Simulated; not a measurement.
# LaPb3, a composed functional: a self-consistent calculation at fixed positions

Program: an electronic-structure code (development build), plane waves with its own PAW datasets. The cell is a known structure type with other elements put in, at an estimated volume. It was generated, and needn't be a real material.

## Input

Lengths are in Å, energies in eV and positions fractional. Keys for the starting density, mixing and convergence are left out.

```yaml
crystal:
  lattice:
    - [4.897869, 0.0, 0.0]
    - [0.0, 4.897869, 0.0]
    - [0.0, 0.0, 4.897869]
  atoms:
    - { symbol: La, position: [0.0, 0.0, 0.0] }
    - { symbol: Pb, position: [0.0, 0.5, 0.5] }
    - { symbol: Pb, position: [0.5, 0.0, 0.5] }
    - { symbol: Pb, position: [0.5, 0.5, 0.0] }
kpoints:
  mp_grid: { grid: [2, 2, 2], shift: [0, 0, 0] }
magnetization:
  spin_polarized: false
scf:
  occupations: { method: fermi_dirac }
hamiltonian:
  pseudopotentials: { kind: paw }
  xc: { exchange: pbe, correlation: pbe, exx: { coeff: 0.055 } }
basis:
  ecutwfc: 420
```

## Result

The hybrid ran on the mesh above. Its free energy and density were then corrected to a 4×4×4 mesh, by adding the change that a PBE run showed between the two meshes.

- Free energy: -41972.2494 eV per cell, -10493.0623 eV per atom (its zero depends on the PAW datasets)
- Valence electrons: 53
- k-points at the start of the run: 4
- Spin: not polarised

Electrons near each atom are the smooth valence density's integral over a sphere (radii in Å: La 1.40, Pb 1.40). The spheres may overlap, only waves up to 11 Å⁻¹ are summed, and the values aren't ionic charges.

| Atom | Electrons |
|---|---|
| La 1 | 8.21 |
| Pb 2 | 12.06 |
| Pb 3 | 12.06 |
| Pb 4 | 12.06 |

Long-wave Fourier components of the smooth valence density, as its integral over the cell times exp(-iG·r), in electrons:

| h k l | d, Å | Re | Im |
|---|---|---|---|
| 0 0 1 | 4.898 | -3.59 | 0.00 |
| 0 1 0 | 4.898 | -3.59 | 0.00 |
| 1 0 0 | 4.898 | -3.59 | 0.00 |
| 0 1 1 | 3.463 | -3.71 | 0.00 |
| 0 1 -1 | 3.463 | -3.71 | 0.00 |
| 1 0 1 | 3.463 | -3.71 | 0.00 |
| 1 0 -1 | 3.463 | -3.71 | 0.00 |
| 1 1 0 | 3.463 | -3.71 | 0.00 |
| 1 -1 0 | 3.463 | -3.71 | 0.00 |
| 1 1 1 | 2.828 | 24.5 | 0.00 |
| 1 1 -1 | 2.828 | 24.5 | 0.00 |
| 1 -1 1 | 2.828 | 24.5 | 0.00 |
| 1 -1 -1 | 2.828 | 24.5 | 0.00 |
| 0 0 2 | 2.449 | 20.1 | 0.00 |

This state isn't known to be the ground state.
